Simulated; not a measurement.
# BiAgCs2Br6, RPBE: a self-consistent calculation at fixed positions

Program: an electronic-structure code (development build), plane waves with its own PAW datasets. The cell is a known structure type with other elements put in, at an estimated volume, with no exact symmetry. It was generated, and needn't be a real material.

## Input

Lengths are in Å, energies in eV and positions fractional. Keys for the starting density, mixing and convergence are left out.

```yaml
crystal:
  lattice:
    - [0.07408524, 5.64859899, 5.77517626]
    - [5.77845947, 0.00365293, 5.84560756]
    - [5.73573143, 5.67630326, 0.04638097]
  atoms:
    - { symbol: Bi, position: [0.001968, 0.990517, 0.000544] }
    - { symbol: Ag, position: [0.500176, 0.49344, 0.509251] }
    - { symbol: Cs, position: [0.754014, 0.751417, 0.751021] }
    - { symbol: Cs, position: [0.25984, 0.237141, 0.249498] }
    - { symbol: Br, position: [0.754601, 0.740372, 0.254755] }
    - { symbol: Br, position: [0.247574, 0.248061, 0.750419] }
    - { symbol: Br, position: [0.246093, 0.756002, 0.752848] }
    - { symbol: Br, position: [0.761018, 0.248838, 0.245969] }
    - { symbol: Br, position: [0.751938, 0.234484, 0.761527] }
    - { symbol: Br, position: [0.246394, 0.750941, 0.243074] }
kpoints:
  mp_grid: { grid: [3, 3, 3], shift: [0.0, 0.5, 0.5] }
magnetization:
  spin_polarized: false
scf:
  occupations: { method: gaussian, width: 0.269 }
  lower_state_search: "off"
hamiltonian:
  pseudopotentials: { kind: paw }
  xc: rpbe
basis:
  ecutwfc: 420
```

## Result

- Free energy: -48119.6578 eV per cell, -4811.9658 eV per atom (its zero depends on the PAW datasets)
- Energy extrapolated to zero smearing: -48119.6578 eV per cell
- Valence electrons: 94
- k-points at the start of the run: 14
- Spin: not polarised

Electrons near each atom are the smooth valence density's integral over a sphere (radii in Å: Bi 1.40, Ag 1.40, Cs 1.40, Br 1.40). The spheres may overlap, only waves up to 11 Å⁻¹ are summed, and the values aren't ionic charges.

| Atom | Electrons |
|---|---|
| Bi 1 | 12.62 |
| Ag 2 | 17.82 |
| Cs 3 | 6.69 |
| Cs 4 | 6.69 |
| Br 5 | 6.08 |
| Br 6 | 6.08 |
| Br 7 | 6.11 |
| Br 8 | 6.09 |
| Br 9 | 6.11 |
| Br 10 | 6.11 |

Long-wave Fourier components of the smooth valence density, as its integral over the cell times exp(-iG·r), in electrons:

| h k l | d, Å | Re | Im |
|---|---|---|---|
| 1 1 1 | 6.654 | -4.63 | 0.84 |
| 0 1 0 | 6.648 | -3.38 | 0.04 |
| 0 0 1 | 6.584 | -3.71 | 0.93 |
| 1 0 0 | 6.541 | -3.82 | -0.12 |
| 1 1 0 | 5.786 | 27.2 | 1.16 |
| 0 1 1 | 5.719 | 27.2 | 0.66 |
| 1 0 1 | 5.660 | 27.1 | -0.97 |
| 1 2 1 | 4.109 | 25.7 | 2.38 |
| 0 1 -1 | 4.055 | 25.6 | 1.32 |
| 2 1 1 | 4.038 | 25.5 | -1.38 |
| 1 1 2 | 4.034 | 25.5 | -0.79 |
| 1 0 -1 | 4.027 | 25.5 | 0.69 |
| 1 -1 0 | 4.012 | 25.4 | -2.05 |
| 1 2 0 | 3.500 | -4.66 | -0.12 |

This state isn't known to be the ground state.
